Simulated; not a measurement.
# IrF6Ba, PBE: a self-consistent calculation at fixed positions

Program: an electronic-structure code (development build), plane waves with its own PAW datasets. The cell is strained, with displaced atoms. It was generated, and needn't be a real material.

## Input

Lengths are in Å, energies in eV and positions fractional. Keys for the starting density, mixing and convergence are left out.

```yaml
crystal:
  lattice:
    - [3.56632, 2.092669, 2.42844]
    - [-3.576432, 2.193476, 2.355178]
    - [0.082246, -4.25237, 2.36211]
  atoms:
    - { symbol: Ir, position: [0.986074, 0.988245, 0.010442] }
    - { symbol: F, position: [0.229601, 0.302295, 0.931274] }
    - { symbol: F, position: [0.93527, 0.227751, 0.316668] }
    - { symbol: F, position: [0.315808, 0.947243, 0.224763] }
    - { symbol: F, position: [0.777614, 0.675534, 0.088196] }
    - { symbol: F, position: [0.054513, 0.782499, 0.706032] }
    - { symbol: F, position: [0.687446, 0.089229, 0.785746] }
    - { symbol: Ba, position: [0.485823, 0.487332, 0.493583] }
kpoints:
  mp_grid: { grid: [4, 4, 4], shift: [0.0, 0.0, 0.0] }
magnetization:
  spin_polarized: false
scf:
  occupations: { method: fermi_dirac }
  lower_state_search: "off"
hamiltonian:
  pseudopotentials: { kind: paw }
  xc: pbe
basis:
  ecutwfc: 420
```

## Result

- Free energy: -22735.7018 eV per cell, -2841.9627 eV per atom (its zero depends on the PAW datasets)
- Energy extrapolated to zero smearing: -22735.5822 eV per cell
- Valence electrons: 69
- k-points at the start of the run: 36
- Spin: not polarised

Electrons near each atom are the smooth valence density's integral over a sphere (radii in Å: Ir 1.40, F 0.96, Ba 1.40). The spheres may overlap, only waves up to 11 Å⁻¹ are summed, and the values aren't ionic charges.

| Atom | Electrons |
|---|---|
| Ir 1 | 18.04 |
| F 2 | 6.75 |
| F 3 | 6.87 |
| F 4 | 6.82 |
| F 5 | 6.80 |
| F 6 | 6.91 |
| F 7 | 6.80 |
| Ba 8 | 7.31 |

Long-wave Fourier components of the smooth valence density, as its integral over the cell times exp(-iG·r), in electrons:

| h k l | d, Å | Re | Im |
|---|---|---|---|
| 0 0 1 | 4.741 | 16.4 | -1.56 |
| 1 0 0 | 4.718 | 15.8 | 0.99 |
| 0 1 0 | 4.698 | 15.7 | -1.30 |
| 0 1 -1 | 3.705 | 14.2 | 1.20 |
| 1 0 -1 | 3.616 | 13.8 | 1.21 |
| 1 -1 0 | 3.570 | 14.5 | -1.79 |
| 1 1 0 | 3.131 | 9.04 | 1.68 |
| 1 0 1 | 3.126 | 9.82 | 0.59 |
| 0 1 1 | 3.061 | 10.2 | 0.66 |
| 1 1 -1 | 2.929 | 15.4 | 0.40 |
| 1 -1 1 | 2.900 | 13.7 | -2.18 |
| 1 -1 -1 | 2.806 | 13.0 | 0.02 |
| 1 1 1 | 2.381 | -21.8 | 2.56 |
| 0 0 2 | 2.371 | -1.20 | 0.12 |

This state isn't known to be the ground state.
